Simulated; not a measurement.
# SmBi, HSE06: a self-consistent calculation at fixed positions

Program: an electronic-structure code (development build), plane waves with its own PAW datasets. The cell matches entry 9008715 of the Crystallography Open Database, at 1.021 times its volume per atom.

## Input

Lengths are in Å, energies in eV and positions fractional. Keys for the starting density, mixing and convergence are left out.

```yaml
crystal:
  lattice:
    - [0.0, 3.20328586, 3.20328586]
    - [3.20328586, 0.0, 3.20328586]
    - [3.20328586, 3.20328586, 0.0]
  atoms:
    - { symbol: Sm, position: [0.0, 0.0, 0.0], spin: 5.0 }
    - { symbol: Bi, position: [0.5, 0.5, 0.5] }
kpoints:
  mp_grid: { grid: [3, 3, 3], shift: [0, 0, 0] }
magnetization:
  spin_polarized: true
scf:
  occupations: { method: fermi_dirac }
hamiltonian:
  pseudopotentials: { kind: paw }
  xc: hse06
basis:
  ecutwfc: 420
```

## Result

The hybrid ran on the mesh above. Its free energy and density were then corrected to a 5×5×5 mesh, by adding the change that a PBE run showed between the two meshes.

- Free energy: -20648.5997 eV per cell, -10324.2999 eV per atom (its zero depends on the PAW datasets)
- Valence electrons: 31
- Spin: collinear
- Total spin moment of the cell: about 5.2 μB

Electrons near each atom are the smooth valence density's integral over a sphere (radii in Å: Sm 1.40, Bi 1.40). The spheres may overlap, only waves up to 11 Å⁻¹ are summed, and the values aren't ionic charges. The spin moments are the program's own, from other spheres that don't overlap.

| Atom | Electrons | Spin moment, μB |
|---|---|---|
| Sm 1 | 13.58 | 5.33 |
| Bi 2 | 13.09 | -0.09 |

Long-wave Fourier components of the smooth valence density, as its integral over the cell times exp(-iG·r), in electrons:

| h k l | d, Å | Re | Im |
|---|---|---|---|
| 0 1 0 | 3.699 | 0.54 | 0.00 |
| 1 0 0 | 3.699 | 0.53 | 0.00 |
| 0 0 1 | 3.699 | 0.53 | 0.00 |
| 1 1 1 | 3.699 | 0.53 | 0.00 |
| 0 1 1 | 3.203 | 17.6 | 0.00 |
| 1 0 1 | 3.203 | 17.6 | 0.00 |
| 1 1 0 | 3.203 | 17.6 | 0.00 |
| 0 1 -1 | 2.265 | 11.6 | 0.00 |
| 1 0 -1 | 2.265 | 11.6 | 0.00 |
| 1 2 1 | 2.265 | 11.6 | 0.00 |
| 1 -1 0 | 2.265 | 11.6 | 0.00 |
| 2 1 1 | 2.265 | 11.6 | 0.00 |
| 1 1 2 | 2.265 | 11.6 | 0.00 |
| 0 2 1 | 1.932 | 0.84 | 0.00 |

This state isn't known to be the ground state. A hybrid can settle in a wrong state on a partly filled d or f shell, so these values are doubtful.
